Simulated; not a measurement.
# Ta4Ir4Ge4, r2SCAN: a self-consistent calculation at fixed positions

Program: an electronic-structure code (development build), plane waves with its own PAW datasets. The cell is a known structure type with other elements put in, at an estimated volume. It was generated, and needn't be a real material.

## Input

Lengths are in Å, energies in eV and positions fractional. Keys for the starting density, mixing and convergence are left out.

```yaml
crystal:
  lattice:
    - [6.40516, 0.0, 0.0]
    - [0.0, 3.862168, 0.0]
    - [0.0, 0.0, 7.354106]
  atoms:
    - { symbol: Ta, position: [0.9746, 0.25, 0.6787] }
    - { symbol: Ta, position: [0.5254, 0.75, 0.1787] }
    - { symbol: Ta, position: [0.4746, 0.25, 0.8213] }
    - { symbol: Ta, position: [0.0254, 0.75, 0.3213] }
    - { symbol: Ir, position: [0.355, 0.25, 0.4382] }
    - { symbol: Ir, position: [0.145, 0.75, 0.9382] }
    - { symbol: Ir, position: [0.855, 0.25, 0.0618] }
    - { symbol: Ir, position: [0.645, 0.75, 0.5618] }
    - { symbol: Ge, position: [0.7389, 0.25, 0.3753] }
    - { symbol: Ge, position: [0.7611, 0.75, 0.8753] }
    - { symbol: Ge, position: [0.2389, 0.25, 0.1247] }
    - { symbol: Ge, position: [0.2611, 0.75, 0.6247] }
kpoints:
  mp_grid: { grid: [3, 5, 3], shift: [0.5, 0.5, 0.5] }
magnetization:
  spin_polarized: false
scf:
  occupations: { method: fermi_dirac, width: 0.0804 }
  lower_state_search: "off"
hamiltonian:
  pseudopotentials: { kind: paw }
  xc: r2scan
basis:
  ecutwfc: 500
```

## Result

- Free energy: -104789.7051 eV per cell, -8732.4754 eV per atom (its zero depends on the PAW datasets)
- Energy extrapolated to zero smearing: -104789.6731 eV per cell
- Valence electrons: 176
- k-points at the start of the run: 12
- Spin: not polarised

Electrons near each atom are the smooth valence density's integral over a sphere (radii in Å: Ta 1.40, Ir 1.40, Ge 1.40). The spheres may overlap, only waves up to 11 Å⁻¹ are summed, and the values aren't ionic charges.

| Atom | Electrons |
|---|---|
| Ta 1 | 11.14 |
| Ta 2 | 11.14 |
| Ta 3 | 11.14 |
| Ta 4 | 11.14 |
| Ir 5 | 16.37 |
| Ir 6 | 16.37 |
| Ir 7 | 16.37 |
| Ir 8 | 16.37 |
| Ge 9 | 13.85 |
| Ge 10 | 13.85 |
| Ge 11 | 13.85 |
| Ge 12 | 13.85 |

Long-wave Fourier components of the smooth valence density, as the integral over the cell of the density times exp(-iG·r), in electrons:

| h k l | d, Å | Re | Im |
|---|---|---|---|
| 1 0 1 | 4.830 | 16.7 | 0.00 |
| 1 0 -1 | 4.830 | 16.7 | 0.00 |
| 0 0 2 | 3.677 | 13.9 | 0.00 |
| 0 1 1 | 3.419 | -19.2 | 0.00 |
| 0 1 -1 | 3.419 | 19.2 | 0.00 |
| 2 0 0 | 3.203 | -23.7 | 0.00 |
| 1 0 2 | 3.189 | -13.0 | 0.00 |
| 1 0 -2 | 3.189 | 13.0 | 0.00 |
| 1 1 1 | 3.016 | 0.14 | 0.00 |
| 1 1 -1 | 3.016 | 0.14 | 0.00 |
| 1 -1 1 | 3.016 | -0.14 | 0.00 |
| 1 -1 -1 | 3.016 | -0.14 | 0.00 |
| 2 0 1 | 2.936 | 3.47 | 0.00 |
| 2 0 -1 | 2.936 | -3.47 | 0.00 |

This state isn't known to be the ground state.
